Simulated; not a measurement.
# SeTm, PBE: a self-consistent calculation at fixed positions

Program: an electronic-structure code (development build), plane waves with its own PAW datasets. The cell is a known structure type with other elements put in, then strained and with its atoms displaced. It was generated, and needn't be a real material.

## Input

Lengths are in Å, energies in eV and positions fractional. Keys for the starting density, mixing and convergence are left out.

```yaml
crystal:
  lattice:
    - [0.004483, 2.862049, 2.812712]
    - [2.856295, -0.008849, 2.826044]
    - [2.848799, 2.867886, -0.001354]
  atoms:
    - { symbol: Se, position: [0.522284, 0.479016, 0.463791] }
    - { symbol: Tm, position: [0.018967, 0.029754, 0.973117] }
kpoints:
  mp_grid: { grid: [6, 6, 6], shift: [0.0, 0.5, 0.0] }
magnetization:
  spin_polarized: false
scf:
  occupations: { method: methfessel_paxton, width: 0.0183 }
  lower_state_search: "off"
hamiltonian:
  pseudopotentials: { kind: paw }
  xc: pbe
basis:
  ecutwfc: 420
```

## Result

- Free energy: -18383.9960 eV per cell, -9191.9980 eV per atom (its zero depends on the PAW datasets)
- Energy extrapolated to zero smearing: -18383.9964 eV per cell
- Valence electrons: 39
- k-points at the start of the run: 108
- Spin: not polarised

Electrons near each atom are the smooth valence density's integral over a sphere (radii in Å: Se 1.40, Tm 1.40). The spheres may overlap, only waves up to 11 Å⁻¹ are summed, and the values aren't ionic charges.

| Atom | Electrons |
|---|---|
| Se 1 | 15.25 |
| Tm 2 | 20.97 |

Long-wave Fourier components of the smooth valence density, as the integral over the cell of the density times exp(-iG·r), in electrons:

| h k l | d, Å | Re | Im |
|---|---|---|---|
| 0 1 0 | 3.298 | 4.86 | -4.64 |
| 0 0 1 | 3.287 | 5.10 | 0.18 |
| 1 1 1 | 3.284 | 5.17 | -4.81 |
| 1 0 0 | 3.277 | 5.03 | -0.36 |
| 1 0 1 | 2.869 | 26.0 | 1.69 |
| 0 1 1 | 2.850 | 25.2 | 3.45 |
| 1 1 0 | 2.820 | 25.0 | -4.67 |
| 1 -1 0 | 2.023 | 19.3 | -1.31 |
| 1 1 2 | 2.021 | 18.9 | 3.77 |
| 0 1 -1 | 2.017 | 18.8 | -4.84 |
| 1 2 1 | 2.009 | 18.4 | -1.05 |
| 2 1 1 | 2.006 | 19.1 | -2.35 |
| 1 0 -1 | 2.000 | 18.4 | -6.10 |
| 1 -1 1 | 1.730 | 3.09 | 2.65 |

This state isn't known to be the ground state. Spin polarisation was switched off, and a magnetic state may lie much lower.
